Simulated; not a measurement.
# Ca2Al2F10, a composed functional: a self-consistent calculation at fixed positions

Program: an electronic-structure code (development build), plane waves with its own PAW datasets. The cell is strained, with displaced atoms. It was generated, and needn't be a real material.

## Input

Lengths are in Å, energies in eV and positions fractional. Keys for the starting density, mixing and convergence are left out.

```yaml
crystal:
  lattice:
    - [4.321162, 3.122986, 0.00443]
    - [4.348737, -3.161015, 0.006848]
    - [3.08682, -0.011029, -6.59754]
  atoms:
    - { symbol: Ca, position: [0.564685, 0.438379, 0.735857] }
    - { symbol: Ca, position: [0.459859, 0.50241, 0.254817] }
    - { symbol: Al, position: [0.981288, 0.997443, 0.031063] }
    - { symbol: Al, position: [0.007112, 0.993108, 0.496477] }
    - { symbol: F, position: [0.976295, 0.093406, 0.725948] }
    - { symbol: F, position: [0.028315, 0.940171, 0.263508] }
    - { symbol: F, position: [0.712305, 0.292702, 0.031371] }
    - { symbol: F, position: [0.662348, 0.307839, 0.479958] }
    - { symbol: F, position: [0.281199, 0.703618, 0.963336] }
    - { symbol: F, position: [0.293448, 0.689467, 0.521219] }
    - { symbol: F, position: [0.761777, 0.803135, 0.109367] }
    - { symbol: F, position: [0.219876, 0.26099, 0.376838] }
    - { symbol: F, position: [0.236586, 0.179405, 0.901133] }
    - { symbol: F, position: [0.817706, 0.757244, 0.602487] }
kpoints:
  mp_grid: { grid: [4, 4, 3], shift: [0.0, 0.0, 0.5] }
magnetization:
  spin_polarized: false
scf:
  occupations: { method: fermi_dirac }
  lower_state_search: "off"
hamiltonian:
  pseudopotentials: { kind: paw }
  xc: { exchange: { rpw86: 0.63, slater: 0.37 }, correlation: pbesol }
basis:
  ecutwfc: 420
```

## Result

- Free energy: -12757.0065 eV per cell, -911.2148 eV per atom (its zero depends on the PAW datasets)
- Energy extrapolated to zero smearing: -12757.0065 eV per cell
- Valence electrons: 96
- k-points at the start of the run: 26
- Spin: not polarised

Electrons near each atom are the smooth valence density's integral over a sphere (radii in Å: Ca 1.40, Al 1.40, F 0.96). The spheres may overlap, only waves up to 11 Å⁻¹ are summed, and the values aren't ionic charges.

| Atom | Electrons |
|---|---|
| Ca 1 | 8.65 |
| Ca 2 | 9.05 |
| Al 3 | 5.33 |
| Al 4 | 4.32 |
| F 5 | 6.75 |
| F 6 | 6.85 |
| F 7 | 6.79 |
| F 8 | 6.77 |
| F 9 | 6.73 |
| F 10 | 6.76 |
| F 11 | 6.80 |
| F 12 | 6.78 |
| F 13 | 6.77 |
| F 14 | 6.79 |

Long-wave Fourier components of the smooth valence density, as its integral over the cell times exp(-iG·r), in electrons:

| h k l | d, Å | Re | Im |
|---|---|---|---|
| 0 0 1 | 6.601 | -2.25 | -1.15 |
| 0 1 0 | 4.927 | -4.12 | -3.62 |
| 1 0 0 | 4.888 | -1.92 | -0.29 |
| 0 1 1 | 4.570 | 8.06 | 0.29 |
| 1 0 1 | 4.542 | -3.17 | 1.31 |
| 1 1 1 | 4.258 | 4.52 | -2.27 |
| 1 1 0 | 3.929 | 28.3 | 3.81 |
| 0 1 -1 | 3.527 | 1.22 | -0.47 |
| 1 0 -1 | 3.511 | 1.72 | -1.06 |
| 1 1 2 | 3.308 | 2.82 | 0.59 |
| 0 0 2 | 3.301 | 4.36 | -1.40 |
| 0 1 2 | 3.155 | 14.5 | 3.33 |
| 1 0 2 | 3.147 | 19.8 | -2.30 |
| 1 -1 0 | 3.142 | 23.3 | -4.08 |

This state isn't known to be the ground state.
